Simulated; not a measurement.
# Cr2Ce2O4, PBE: a self-consistent calculation at fixed positions

Program: an electronic-structure code (development build), plane waves with its own PAW datasets. The cell is a known structure type with other elements put in, at an estimated volume. It was generated, and needn't be a real material.

## Input

Lengths are in Å, energies in eV and positions fractional. Keys for the starting density, mixing and convergence are left out.

```yaml
crystal:
  lattice:
    - [1.71013498, 2.96203717, 0.0]
    - [-1.71013498, 2.96203717, 0.0]
    - [0.0, 0.0, 12.13002947]
  atoms:
    - { symbol: Cr, position: [0.3333, 0.3334, 0.25] }
    - { symbol: Cr, position: [0.6666, 0.6667, 0.75] }
    - { symbol: Ce, position: [0.0, 0.0, 0.0] }
    - { symbol: Ce, position: [0.0, 0.0, 0.5] }
    - { symbol: O, position: [0.3333, 0.3334, 0.08945] }
    - { symbol: O, position: [0.6666, 0.6667, 0.58945] }
    - { symbol: O, position: [0.3333, 0.3334, 0.41055] }
    - { symbol: O, position: [0.6667, 0.6667, 0.91055] }
kpoints:
  mp_grid: { grid: [6, 6, 2], shift: [0.0, 0.0, 0.5] }
magnetization:
  spin_polarized: true
scf:
  occupations: { method: fermi_dirac }
hamiltonian:
  pseudopotentials: { kind: paw }
  xc: pbe
basis:
  ecutwfc: 420
```

## Result

- Free energy: -22182.8233 eV per cell, -2772.8529 eV per atom (its zero depends on the PAW datasets)
- Energy extrapolated to zero smearing: -22182.6841 eV per cell
- Valence electrons: 76
- k-points at the start of the run: 36
- Spin: collinear
- Total spin moment of the cell: about 8.6 μB

Electrons near each atom are the smooth valence density's integral over a sphere (radii in Å: Cr 1.40, Ce 1.40, O 0.95). The spheres may overlap, only waves up to 11 Å⁻¹ are summed, and the values aren't ionic charges. The spin moments are the program's own, from other spheres that don't overlap.

| Atom | Electrons | Spin moment, μB |
|---|---|---|
| Cr 1 | 13.29 | 2.71 |
| Cr 2 | 13.29 | 2.71 |
| Ce 3 | 9.74 | 0.53 |
| Ce 4 | 9.74 | 0.53 |
| O 5 | 5.79 | -0.01 |
| O 6 | 5.79 | -0.01 |
| O 7 | 5.79 | -0.01 |
| O 8 | 5.79 | -0.01 |

Long-wave Fourier components of the smooth valence density, as its integral over the cell times exp(-iG·r), in electrons:

| h k l | d, Å | Re | Im |
|---|---|---|---|
| 0 0 2 | 6.065 | 3.13 | 0.00 |
| 0 0 4 | 3.033 | 17.2 | 0.00 |
| 1 0 0 | 2.962 | -9.05 | 0.00 |
| 0 1 0 | 2.962 | -9.06 | 0.01 |
| 1 1 0 | 2.962 | -9.05 | 0.00 |
| 1 0 1 | 2.877 | -23.8 | -0.01 |
| 1 0 -1 | 2.877 | 23.8 | 0.01 |
| 0 1 1 | 2.877 | -23.8 | 0.01 |
| 0 1 -1 | 2.877 | 23.8 | -0.01 |
| 1 1 1 | 2.877 | 23.8 | 0.00 |
| 1 1 -1 | 2.877 | -23.8 | 0.00 |
| 1 0 2 | 2.662 | 12.4 | 0.00 |
| 1 0 -2 | 2.662 | 12.4 | 0.00 |
| 0 1 2 | 2.662 | 12.4 | 0.00 |

This state isn't known to be the ground state. An open f shell has many self-consistent states, and a run often ends in a higher one.
